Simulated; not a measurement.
# In2O8B2Ge4N4, PBE: a self-consistent calculation at fixed positions

Program: an electronic-structure code (development build), plane waves with its own PAW datasets. The cell is a stack of two films. It was generated, and needn't be a real material.

## Input

Lengths are in Å, energies in eV and positions fractional. Keys for the starting density, mixing and convergence are left out.

```yaml
crystal:
  lattice:
    - [5.239413, 0.02216, 0.023115]
    - [2.457024, -4.634948, 0.010582]
    - [0.048951, 0.000827, 11.091305]
  atoms:
    - { symbol: In, position: [0.734017, 0.173138, 0.160777] }
    - { symbol: In, position: [0.067072, 0.496983, 0.35844] }
    - { symbol: O, position: [0.368469, 0.207327, 0.051259] }
    - { symbol: O, position: [0.778561, 0.531401, 0.05817] }
    - { symbol: O, position: [0.080952, 0.766707, 0.040181] }
    - { symbol: O, position: [0.133133, 0.145858, 0.264391] }
    - { symbol: O, position: [0.733823, 0.815334, 0.24113] }
    - { symbol: O, position: [0.384696, 0.563703, 0.241835] }
    - { symbol: B, position: [0.078243, 0.472199, 0.048955] }
    - { symbol: B, position: [0.409776, 0.849185, 0.269654] }
    - { symbol: Ge, position: [0.270374, 0.372715, 0.525009] }
    - { symbol: Ge, position: [0.196812, 0.728725, 0.79509] }
    - { symbol: Ge, position: [0.91372, 0.001405, 0.530966] }
    - { symbol: Ge, position: [0.556914, 0.080417, 0.798203] }
    - { symbol: "N", position: [0.272075, 0.393708, 0.892663] }
    - { symbol: "N", position: [0.143912, 0.694637, 0.611951] }
    - { symbol: "N", position: [0.828109, 0.990657, 0.886532] }
    - { symbol: "N", position: [0.507073, 0.145191, 0.6148] }
    - { symbol: O, position: [0.966677, 0.275966, 0.589784] }
    - { symbol: O, position: [0.439833, 0.811662, 0.873124] }
kpoints:
  mp_grid: { grid: [4, 4, 2], shift: [0.5, 0.0, 0.5] }
magnetization:
  spin_polarized: false
scf:
  occupations: { method: fermi_dirac }
  lower_state_search: "off"
hamiltonian:
  pseudopotentials: { kind: paw }
  xc: pbe
basis:
  ecutwfc: 420
```

## Result

- Free energy: -34745.9838 eV per cell, -1737.2992 eV per atom (its zero depends on the PAW datasets)
- Energy extrapolated to zero smearing: -34745.8248 eV per cell
- Valence electrons: 156
- k-points at the start of the run: 16
- Spin: not polarised

Electrons near each atom are the smooth valence density's integral over a sphere (radii in Å: In 1.40, O 0.95, B 1.15, Ge 1.40, N 1.02). The spheres may overlap, only waves up to 11 Å⁻¹ are summed, and the values aren't ionic charges.

| Atom | Electrons |
|---|---|
| In 1 | 11.41 |
| In 2 | 11.94 |
| O 3 | 5.60 |
| O 4 | 5.64 |
| O 5 | 5.52 |
| O 6 | 5.73 |
| O 7 | 5.65 |
| O 8 | 5.66 |
| B 9 | 4.04 |
| B 10 | 3.16 |
| Ge 11 | 14.91 |
| Ge 12 | 13.69 |
| Ge 13 | 14.12 |
| Ge 14 | 14.20 |
| N 15 | 4.69 |
| N 16 | 5.11 |
| N 17 | 4.90 |
| N 18 | 5.08 |
| O 19 | 5.72 |
| O 20 | 5.64 |

Long-wave Fourier components of the smooth valence density, as its integral over the cell times exp(-iG·r), in electrons:

| h k l | d, Å | Re | Im |
|---|---|---|---|
| 0 0 1 | 11.091 | -1.41 | 3.94 |
| 0 0 2 | 5.545 | -2.01 | -4.47 |
| 0 1 0 | 4.645 | 6.31 | -8.31 |
| 1 0 0 | 4.639 | 10.7 | -16.3 |
| 1 1 0 | 4.486 | -2.17 | 40.1 |
| 1 0 1 | 4.292 | -7.10 | -0.78 |
| 0 1 -1 | 4.285 | 11.2 | -3.09 |
| 0 1 1 | 4.285 | -2.71 | 27.4 |
| 1 0 -1 | 4.268 | -30.1 | 19.4 |
| 1 1 1 | 4.170 | -11.3 | 0.23 |
| 1 1 -1 | 4.148 | 16.4 | -12.0 |
| 0 0 3 | 3.697 | -28.2 | 16.9 |
| 1 0 2 | 3.572 | 32.0 | -7.05 |
| 0 1 -2 | 3.561 | 8.22 | -10.8 |

This state isn't known to be the ground state.
